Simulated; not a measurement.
# Na2O2Hg, PBE: a self-consistent calculation at fixed positions

Program: an electronic-structure code (development build), plane waves with its own PAW datasets. The cell is strained, with displaced atoms. It was generated, and needn't be a real material.

## Input

Lengths are in Å, energies in eV and positions fractional. Keys for the starting density, mixing and convergence are left out.

```yaml
crystal:
  lattice:
    - [-0.033595, 3.441501, -0.145791]
    - [3.338085, -0.033595, 0.069464]
    - [1.516973, 1.987861, -6.842363]
  atoms:
    - { symbol: Na, position: [0.324704, 0.320055, 0.352518] }
    - { symbol: Na, position: [0.660006, 0.672574, 0.65253] }
    - { symbol: O, position: [0.132005, 0.136947, 0.713522] }
    - { symbol: O, position: [0.860289, 0.856199, 0.294425] }
    - { symbol: Hg, position: [0.999927, 0.995582, 0.003819] }
kpoints:
  mp_grid: { grid: [6, 6, 3], shift: [0.5, 0.0, 0.5] }
magnetization:
  spin_polarized: false
scf:
  occupations: { method: fermi_dirac }
  lower_state_search: "off"
hamiltonian:
  pseudopotentials: { kind: paw }
  xc: pbe
basis:
  ecutwfc: 420
```

## Result

- Free energy: -17921.5360 eV per cell, -3584.3072 eV per atom (its zero depends on the PAW datasets)
- Energy extrapolated to zero smearing: -17921.5360 eV per cell
- Valence electrons: 50
- k-points at the start of the run: 54
- Spin: not polarised

Electrons near each atom are the smooth valence density's integral over a sphere (radii in Å: Na 1.40, O 0.95, Hg 1.40). The spheres may overlap, only waves up to 11 Å⁻¹ are summed, and the values aren't ionic charges.

| Atom | Electrons |
|---|---|
| Na 1 | 8.39 |
| Na 2 | 8.39 |
| O 3 | 5.61 |
| O 4 | 5.62 |
| Hg 5 | 18.86 |

Long-wave Fourier components of the smooth valence density, as the integral over the cell of the density times exp(-iG·r), in electrons:

| h k l | d, Å | Re | Im |
|---|---|---|---|
| 0 0 1 | 6.782 | 5.27 | -0.20 |
| 1 0 1 | 3.395 | 13.4 | -0.51 |
| 0 0 2 | 3.391 | 0.64 | -0.08 |
| 0 1 0 | 3.269 | 13.2 | 0.36 |
| 1 0 0 | 3.263 | 12.7 | -0.17 |
| 0 1 1 | 3.210 | 12.3 | -0.02 |
| 1 0 2 | 2.850 | 16.5 | -0.15 |
| 0 1 -1 | 2.736 | 16.4 | 0.73 |
| 0 1 2 | 2.635 | 15.9 | -0.12 |
| 1 0 -1 | 2.630 | 16.2 | 0.71 |
| 1 -1 0 | 2.413 | 29.4 | 0.04 |
| 1 1 1 | 2.372 | 28.9 | 0.85 |
| 1 -1 1 | 2.339 | 0.13 | -0.52 |
| 0 0 3 | 2.261 | 25.5 | -1.58 |

This state isn't known to be the ground state.
